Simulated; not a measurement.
# Te6Cr2Ge2Mn2P2Li2, PBEsol: a self-consistent calculation at fixed positions

Program: an electronic-structure code (development build), plane waves with its own PAW datasets. The cell is a stack of two films. It was generated, and needn't be a real material.

## Input

Lengths are in Å, energies in eV and positions fractional. Keys for the starting density, mixing and convergence are left out.

```yaml
crystal:
  lattice:
    - [5.397608, -0.021833, -0.130716]
    - [-1.655762, -5.9575, 0.076101]
    - [-0.297466, -0.074426, 12.494441]
  atoms:
    - { symbol: Te, position: [0.184719, 0.06403, 0.149742] }
    - { symbol: Te, position: [0.886839, 0.406907, 0.179] }
    - { symbol: Te, position: [0.525937, 0.721553, 0.168323] }
    - { symbol: Te, position: [0.901657, 0.050811, 0.501661] }
    - { symbol: Te, position: [0.168998, 0.665223, 0.516906] }
    - { symbol: Te, position: [0.554896, 0.416613, 0.510666] }
    - { symbol: Cr, position: [0.179429, 0.369404, 0.337731] }
    - { symbol: Cr, position: [0.852901, 0.6716, 0.342687] }
    - { symbol: Ge, position: [0.513815, 0.99739, 0.463211] }
    - { symbol: Ge, position: [0.538595, 0.053553, 0.214666] }
    - { symbol: Mn, position: [0.615435, 0.857719, 0.776132] }
    - { symbol: Mn, position: [0.179875, 0.886149, 0.929032] }
    - { symbol: P, position: [0.630153, 0.638541, 0.889737] }
    - { symbol: P, position: [0.179026, 0.092135, 0.795977] }
    - { symbol: Li, position: [0.61169, 0.396532, 0.758887] }
    - { symbol: Li, position: [0.16767, 0.393328, 0.911039] }
kpoints:
  mp_grid: { grid: [4, 3, 2], shift: [0.5, 0.0, 0.5] }
magnetization:
  spin_polarized: false
scf:
  occupations: { method: fermi_dirac, width: 0.0317 }
  lower_state_search: "off"
hamiltonian:
  pseudopotentials: { kind: paw }
  xc: pbesol
basis:
  ecutwfc: 420
```

## Result

- Free energy: -66218.9825 eV per cell, -4138.6864 eV per atom (its zero depends on the PAW datasets)
- Energy extrapolated to zero smearing: -66218.9312 eV per cell
- Valence electrons: 198
- k-points at the start of the run: 12
- Spin: not polarised

Electrons near each atom are the smooth valence density's integral over a sphere (radii in Å: Te 1.40, Cr 1.40, Ge 1.40, Mn 1.40, P 1.39, Li 1.40). The spheres may overlap, only waves up to 11 Å⁻¹ are summed, and the values aren't ionic charges.

| Atom | Electrons |
|---|---|
| Te 1 | 14.53 |
| Te 2 | 14.24 |
| Te 3 | 14.41 |
| Te 4 | 14.48 |
| Te 5 | 14.17 |
| Te 6 | 14.17 |
| Cr 7 | 13.07 |
| Cr 8 | 13.07 |
| Ge 9 | 13.58 |
| Ge 10 | 14.07 |
| Mn 11 | 14.41 |
| Mn 12 | 14.28 |
| P 13 | 4.78 |
| P 14 | 4.50 |
| Li 15 | 2.72 |
| Li 16 | 2.57 |

Long-wave Fourier components of the smooth valence density, as its integral over the cell times exp(-iG·r), in electrons:

| h k l | d, Å | Re | Im |
|---|---|---|---|
| 0 0 1 | 12.483 | -24.5 | -43.6 |
| 0 0 2 | 6.241 | 1.80 | 5.95 |
| 0 1 0 | 5.964 | 18.3 | 16.3 |
| 0 1 1 | 5.407 | -1.49 | 16.7 |
| 0 1 -1 | 5.356 | 26.9 | -2.55 |
| 1 0 0 | 5.203 | -10.2 | -2.37 |
| 1 0 -1 | 4.878 | 1.37 | -5.92 |
| 1 0 1 | 4.731 | 1.69 | -18.8 |
| 1 -1 0 | 4.560 | -6.06 | 1.65 |
| 1 -1 -1 | 4.350 | 6.14 | -19.7 |
| 0 1 2 | 4.338 | -8.85 | -0.64 |
| 0 1 -2 | 4.286 | 13.4 | 3.84 |
| 1 -1 1 | 4.220 | 0.72 | 0.93 |
| 0 0 3 | 4.161 | -69.8 | 6.44 |

This state isn't known to be the ground state.
